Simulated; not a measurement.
# Nd8Se8, PBE: a self-consistent calculation at fixed positions

Program: an electronic-structure code (development build), plane waves with its own PAW datasets. The cell is strained, with displaced atoms. It was generated, and needn't be a real material.

## Input

Lengths are in Å, energies in eV and positions fractional. Keys for the starting density, mixing and convergence are left out.

```yaml
crystal:
  lattice:
    - [-2.704942, 5.729509, 2.825697]
    - [5.535921, -0.051546, 5.880525]
    - [5.492537, 5.774918, -0.008163]
  atoms:
    - { symbol: Nd, position: [0.003832, 0.006939, 0.99493] }
    - { symbol: Nd, position: [0.990026, 0.99721, 0.505137] }
    - { symbol: Nd, position: [0.991589, 0.487725, 0.014144] }
    - { symbol: Nd, position: [0.992894, 0.493296, 0.515905] }
    - { symbol: Nd, position: [0.488326, 0.754247, 0.016697] }
    - { symbol: Nd, position: [0.497071, 0.749279, 0.495515] }
    - { symbol: Nd, position: [0.507906, 0.240254, 0.009129] }
    - { symbol: Nd, position: [0.490193, 0.230966, 0.516124] }
    - { symbol: Se, position: [0.256754, 0.372031, 0.253132] }
    - { symbol: Se, position: [0.244982, 0.377755, 0.754445] }
    - { symbol: Se, position: [0.249195, 0.885406, 0.243443] }
    - { symbol: Se, position: [0.252445, 0.863905, 0.756542] }
    - { symbol: Se, position: [0.747846, 0.127589, 0.240419] }
    - { symbol: Se, position: [0.751665, 0.123355, 0.755877] }
    - { symbol: Se, position: [0.749552, 0.612111, 0.237448] }
    - { symbol: Se, position: [0.738866, 0.618621, 0.759942] }
kpoints:
  mp_grid: { grid: [3, 3, 3], shift: [0.5, 0.5, 0.5] }
magnetization:
  spin_polarized: false
scf:
  occupations: { method: fermi_dirac }
  lower_state_search: "off"
hamiltonian:
  pseudopotentials: { kind: paw }
  xc: pbe
basis:
  ecutwfc: 420
```

## Result

- Free energy: -102416.9212 eV per cell, -6401.0576 eV per atom (its zero depends on the PAW datasets)
- Energy extrapolated to zero smearing: -102414.7940 eV per cell
- Valence electrons: 240
- k-points at the start of the run: 14
- Spin: not polarised

Electrons near each atom are the smooth valence density's integral over a sphere (radii in Å: Nd 1.40, Se 1.40). The spheres may overlap, only waves up to 11 Å⁻¹ are summed, and the values aren't ionic charges.

| Atom | Electrons |
|---|---|
| Nd 1 | 11.70 |
| Nd 2 | 11.66 |
| Nd 3 | 11.75 |
| Nd 4 | 11.66 |
| Nd 5 | 11.72 |
| Nd 6 | 11.65 |
| Nd 7 | 11.74 |
| Nd 8 | 11.66 |
| Se 9 | 15.29 |
| Se 10 | 15.32 |
| Se 11 | 15.37 |
| Se 12 | 15.31 |
| Se 13 | 15.37 |
| Se 14 | 15.36 |
| Se 15 | 15.32 |
| Se 16 | 15.29 |

Long-wave Fourier components of the smooth valence density, as the integral over the cell of the density times exp(-iG·r), in electrons:

| h k l | d, Å | Re | Im |
|---|---|---|---|
| 0 1 0 | 7.055 | 1.11 | -3.03 |
| 0 1 1 | 6.704 | -0.55 | -0.58 |
| 0 0 1 | 6.575 | 4.83 | -0.13 |
| 1 0 0 | 6.471 | -1.41 | 0.36 |
| 1 0 1 | 5.764 | 0.01 | 3.86 |
| 1 1 1 | 5.268 | 0.07 | -1.74 |
| 1 -1 0 | 5.187 | -3.59 | 0.46 |
| 1 1 0 | 4.438 | 0.81 | -3.82 |
| 1 -1 -1 | 4.217 | 0.59 | -0.83 |
| 0 2 1 | 4.030 | 0.42 | -2.17 |
| 1 0 -1 | 3.955 | 0.00 | 0.10 |
| 0 1 -1 | 3.947 | 0.57 | 0.44 |
| 1 -1 1 | 3.942 | -3.81 | -1.51 |
| 1 1 2 | 3.848 | -2.25 | 2.18 |

This state isn't known to be the ground state. Spin polarisation was switched off, and a magnetic state may lie much lower.
